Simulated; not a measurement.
# CaMg2As2, PBE: a self-consistent calculation at fixed positions

Program: an electronic-structure code (development build), plane waves with its own PAW datasets. The cell matches entry 7221199 of the Crystallography Open Database, at 0.984 times its volume per atom.

## Input

Lengths are in Å, energies in eV and positions fractional. Keys for the starting density, mixing and convergence are left out.

```yaml
crystal:
  lattice:
    - [2.158094, 3.737927, 0.0]
    - [-2.158094, 3.737927, 0.0]
    - [0.0, 0.0, 7.090879]
  atoms:
    - { symbol: Ca, position: [0.0, 0.0, 0.0] }
    - { symbol: Mg, position: [0.3333, 0.3334, 0.6342] }
    - { symbol: Mg, position: [0.6667, 0.6666, 0.3658] }
    - { symbol: As, position: [0.3333, 0.3334, 0.2507] }
    - { symbol: As, position: [0.6667, 0.6666, 0.7493] }
kpoints:
  mp_grid: { grid: [5, 5, 3], shift: [0.0, 0.0, 0.5] }
magnetization:
  spin_polarized: false
scf:
  occupations: { method: gaussian, width: 0.0274 }
  lower_state_search: "off"
hamiltonian:
  pseudopotentials: { kind: paw }
  xc: pbe
basis:
  ecutwfc: 420
```

## Result

- Free energy: -15381.4442 eV per cell, -3076.2888 eV per atom (its zero depends on the PAW datasets)
- Energy extrapolated to zero smearing: -15381.4442 eV per cell
- Valence electrons: 60
- k-points at the start of the run: 24
- Spin: not polarised

Electrons near each atom are the smooth valence density's integral over a sphere (radii in Å: Ca 1.40, Mg 1.40, As 1.40). The spheres may overlap, only waves up to 11 Å⁻¹ are summed, and the values aren't ionic charges.

| Atom | Electrons |
|---|---|
| Ca 1 | 8.42 |
| Mg 2 | 9.05 |
| Mg 3 | 9.05 |
| As 4 | 14.25 |
| As 5 | 14.25 |

Long-wave Fourier components of the smooth valence density, as its integral over the cell times exp(-iG·r), in electrons:

| h k l | d, Å | Re | Im |
|---|---|---|---|
| 0 0 1 | 7.091 | -3.61 | 0.00 |
| 0 1 0 | 3.738 | -12.7 | 0.00 |
| 1 1 0 | 3.738 | -12.7 | 0.00 |
| 1 0 0 | 3.738 | -12.7 | 0.00 |
| 0 0 2 | 3.545 | -17.9 | 0.00 |
| 0 1 1 | 3.307 | 1.85 | 0.00 |
| 0 1 -1 | 3.307 | 20.2 | 0.00 |
| 1 1 1 | 3.307 | 20.2 | 0.00 |
| 1 1 -1 | 3.307 | 1.84 | 0.00 |
| 1 0 1 | 3.307 | 1.84 | 0.00 |
| 1 0 -1 | 3.307 | 20.2 | 0.00 |
| 0 1 2 | 2.572 | 3.44 | 0.00 |
| 0 1 -2 | 2.572 | 25.8 | 0.00 |
| 1 0 2 | 2.572 | 3.42 | 0.00 |

This state isn't known to be the ground state.
